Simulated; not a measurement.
# MnS, PBE: a self-consistent calculation at fixed positions

Program: an electronic-structure code (development build), plane waves with its own PAW datasets. The cell is a known structure type with other elements put in, at an estimated volume. It was generated, and needn't be a real material.

## Input

Lengths are in Å, energies in eV and positions fractional. Keys for the starting density, mixing and convergence are left out.

```yaml
crystal:
  lattice:
    - [0.0, 2.59027703, 2.59027703]
    - [2.59027703, 0.0, 2.59027703]
    - [2.59027703, 2.59027703, 0.0]
  atoms:
    - { symbol: Mn, position: [0.0, 0.0, 0.0], spin: 5.0 }
    - { symbol: S, position: [0.5, 0.5, 0.5] }
kpoints:
  mp_grid: { grid: [6, 6, 6], shift: [0.0, 0.0, 0.0] }
magnetization:
  spin_polarized: true
scf:
  occupations: { method: fermi_dirac }
hamiltonian:
  pseudopotentials: { kind: paw }
  xc: pbe
basis:
  ecutwfc: 420
```

## Result

- Free energy: -4801.8595 eV per cell, -2400.9297 eV per atom (its zero depends on the PAW datasets)
- Energy extrapolated to zero smearing: -4801.8459 eV per cell
- Valence electrons: 21
- k-points at the start of the run: 16
- Spin: collinear
- Total spin moment of the cell: about 4.6 μB

Electrons near each atom are the smooth valence density's integral over a sphere (radii in Å: Mn 1.40, S 1.32). The spheres may overlap, only waves up to 11 Å⁻¹ are summed, and the values aren't ionic charges. The spin moments are the program's own, from other spheres that don't overlap.

| Atom | Electrons | Spin moment, μB |
|---|---|---|
| Mn 1 | 13.97 | 4.14 |
| S 2 | 5.42 | 0.13 |

Long-wave Fourier components of the smooth valence density, as its integral over the cell times exp(-iG·r), in electrons:

| h k l | d, Å | Re | Im |
|---|---|---|---|
| 0 1 0 | 2.991 | 7.67 | 0.00 |
| 1 0 0 | 2.991 | 7.67 | 0.00 |
| 0 0 1 | 2.991 | 7.67 | 0.00 |
| 1 1 1 | 2.991 | 7.67 | 0.00 |
| 0 1 1 | 2.590 | 11.3 | 0.00 |
| 1 0 1 | 2.590 | 11.3 | 0.00 |
| 1 1 0 | 2.590 | 11.3 | 0.00 |
| 1 -1 0 | 1.832 | 7.37 | 0.00 |
| 0 1 -1 | 1.832 | 7.37 | 0.00 |
| 1 0 -1 | 1.832 | 7.37 | 0.00 |
| 1 2 1 | 1.832 | 7.37 | 0.00 |
| 2 1 1 | 1.832 | 7.37 | 0.00 |
| 1 1 2 | 1.832 | 7.37 | 0.00 |
| 0 2 1 | 1.562 | 5.61 | 0.00 |

This state isn't known to be the ground state.
